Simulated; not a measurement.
# Sb3MnHf2Br4PtK2, PBE: a self-consistent calculation at fixed positions

Program: an electronic-structure code (development build), plane waves with its own PAW datasets. The cell is a stack of two films. It was generated, and needn't be a real material.

## Input

Lengths are in Å, energies in eV and positions fractional. Keys for the starting density, mixing and convergence are left out.

```yaml
crystal:
  lattice:
    - [8.079259, -0.081439, 0.018256]
    - [-0.041885, 4.171727, -0.070836]
    - [0.026975, -0.203514, 11.880175]
  atoms:
    - { symbol: Sb, position: [0.606827, 0.699964, 0.08664] }
    - { symbol: Mn, position: [0.618306, 0.19641, 0.245218] }
    - { symbol: Hf, position: [0.334766, 0.212789, 0.092547] }
    - { symbol: Hf, position: [0.888777, 0.694875, 0.251472] }
    - { symbol: Sb, position: [0.989309, 0.173201, 0.083835] }
    - { symbol: Sb, position: [0.203716, 0.681025, 0.257968] }
    - { symbol: Br, position: [0.476395, 0.385626, 0.438158] }
    - { symbol: Br, position: [0.491286, 0.382241, 0.774288] }
    - { symbol: Br, position: [0.021779, 0.404906, 0.761851] }
    - { symbol: Br, position: [0.022822, 0.397094, 0.442963] }
    - { symbol: Pt, position: [0.224714, 0.372928, 0.911303] }
    - { symbol: K, position: [0.22716, 0.939729, 0.616869] }
    - { symbol: K, position: [0.756637, 0.867868, 0.904619] }
kpoints:
  mp_grid: { grid: [3, 4, 2], shift: [0.0, 0.0, 0.0] }
magnetization:
  spin_polarized: false
scf:
  occupations: { method: fermi_dirac }
  lower_state_search: "off"
hamiltonian:
  pseudopotentials: { kind: paw }
  xc: pbe
basis:
  ecutwfc: 420
```

## Result

- Free energy: -81528.5769 eV per cell, -6271.4290 eV per atom (its zero depends on the PAW datasets)
- Energy extrapolated to zero smearing: -81528.4193 eV per cell
- Valence electrons: 176
- k-points at the start of the run: 14
- Spin: not polarised

Electrons near each atom are the smooth valence density's integral over a sphere (radii in Å: Sb 1.40, Mn 1.40, Hf 1.40, Br 1.40, Pt 1.40, K 1.40). The spheres may overlap, only waves up to 11 Å⁻¹ are summed, and the values aren't ionic charges.

| Atom | Electrons |
|---|---|
| Sb 1 | 13.25 |
| Mn 2 | 14.14 |
| Hf 3 | 24.04 |
| Hf 4 | 23.94 |
| Sb 5 | 13.17 |
| Sb 6 | 13.20 |
| Br 7 | 6.01 |
| Br 8 | 6.04 |
| Br 9 | 6.21 |
| Br 10 | 6.07 |
| Pt 11 | 16.97 |
| K 12 | 7.83 |
| K 13 | 7.98 |

Long-wave Fourier components of the smooth valence density, as its integral over the cell times exp(-iG·r), in electrons:

| h k l | d, Å | Re | Im |
|---|---|---|---|
| 0 0 1 | 11.875 | 49.9 | -54.5 |
| 1 0 0 | 8.078 | 6.73 | -18.8 |
| 1 0 1 | 6.692 | 8.08 | -12.4 |
| 1 0 -1 | 6.667 | -22.0 | -4.57 |
| 0 0 2 | 5.938 | -20.1 | -19.1 |
| 1 0 2 | 4.793 | -19.4 | -10.0 |
| 1 0 -2 | 4.775 | -4.91 | -29.1 |
| 0 1 0 | 4.169 | -14.4 | -15.3 |
| 2 0 0 | 4.039 | -9.37 | 4.44 |
| 0 1 -1 | 3.976 | -8.92 | -19.7 |
| 0 0 3 | 3.958 | -9.03 | 10.0 |
| 0 1 1 | 3.893 | 13.5 | -17.1 |
| 2 0 1 | 3.829 | -3.53 | -0.58 |
| 2 0 -1 | 3.819 | -24.7 | 10.3 |

This state isn't known to be the ground state.
